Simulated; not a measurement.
# CoN6C6H3, revPBE: a self-consistent calculation at fixed positions

Program: an electronic-structure code (development build), plane waves with its own PAW datasets. The cell matches entry 4124086 of the Crystallography Open Database, at 1.037 times its volume per atom.

## Input

Lengths are in Å, energies in eV and positions fractional. Keys for the starting density, mixing and convergence are left out.

```yaml
crystal:
  lattice:
    - [6.49044294, 0.0, 0.0]
    - [-3.24522147, 5.62088953, 0.0]
    - [0.0, 0.0, 5.78885522]
  atoms:
    - { symbol: Co, position: [0.0, 0.0, 0.0] }
    - { symbol: "N", position: [0.37647, 0.0, 0.32137] }
    - { symbol: "N", position: [0.0, 0.37647, 0.32137] }
    - { symbol: "N", position: [0.62353, 0.62353, 0.32137] }
    - { symbol: "N", position: [0.0, 0.62353, 0.67863] }
    - { symbol: "N", position: [0.62353, 0.0, 0.67863] }
    - { symbol: "N", position: [0.37647, 0.37647, 0.67863] }
    - { symbol: C, position: [0.23758, 0.0, 0.19419] }
    - { symbol: C, position: [0.0, 0.23758, 0.19419] }
    - { symbol: C, position: [0.76242, 0.76242, 0.19419] }
    - { symbol: C, position: [0.0, 0.76242, 0.80581] }
    - { symbol: C, position: [0.76242, 0.0, 0.80581] }
    - { symbol: C, position: [0.23758, 0.23758, 0.80581] }
    - { symbol: H, position: [0.5, 0.0, 0.5] }
    - { symbol: H, position: [0.0, 0.5, 0.5] }
    - { symbol: H, position: [0.5, 0.5, 0.5] }
kpoints:
  mp_grid: { grid: [3, 3, 3], shift: [0.0, 0.0, 0.5] }
magnetization:
  spin_polarized: false
scf:
  occupations: { method: fermi_dirac }
  lower_state_search: "off"
hamiltonian:
  pseudopotentials: { kind: paw }
  xc: revpbe
basis:
  ecutwfc: 420
```

## Result

- Free energy: -8995.1983 eV per cell, -562.1999 eV per atom (its zero depends on the PAW datasets)
- Energy extrapolated to zero smearing: -8995.1983 eV per cell
- Valence electrons: 74
- k-points at the start of the run: 7
- Spin: not polarised

Electrons near each atom are the smooth valence density's integral over a sphere (radii in Å: Co 1.39, N 1.02, C 1.06, H 0.66). The spheres may overlap, only waves up to 11 Å⁻¹ are summed, and the values aren't ionic charges.

| Atom | Electrons |
|---|---|
| Co 1 | 18.21 |
| N 2 | 5.38 |
| N 3 | 5.38 |
| N 4 | 5.38 |
| N 5 | 5.38 |
| N 6 | 5.38 |
| N 7 | 5.38 |
| C 8 | 4.60 |
| C 9 | 4.60 |
| C 10 | 4.60 |
| C 11 | 4.60 |
| C 12 | 4.60 |
| C 13 | 4.60 |
| H 14 | 0.67 |
| H 15 | 0.67 |
| H 16 | 0.67 |

Long-wave Fourier components of the smooth valence density, as its integral over the cell times exp(-iG·r), in electrons:

| h k l | d, Å | Re | Im |
|---|---|---|---|
| 0 0 1 | 5.789 | 8.37 | 0.00 |
| 0 1 0 | 5.621 | 18.5 | 0.00 |
| 1 0 0 | 5.621 | 18.5 | 0.00 |
| 1 -1 0 | 5.621 | 18.5 | 0.00 |
| 0 1 1 | 4.033 | 18.6 | 0.00 |
| 0 1 -1 | 4.033 | 18.6 | 0.00 |
| 1 0 1 | 4.033 | 18.6 | 0.00 |
| 1 0 -1 | 4.033 | 18.6 | 0.00 |
| 1 -1 1 | 4.033 | 18.6 | 0.00 |
| 1 -1 -1 | 4.033 | 18.6 | 0.00 |
| 2 -1 0 | 3.245 | -1.51 | 0.00 |
| 1 1 0 | 3.245 | -1.51 | 0.00 |
| 1 -2 0 | 3.245 | -1.51 | 0.00 |
| 0 0 2 | 2.894 | -8.29 | 0.00 |

This state isn't known to be the ground state.
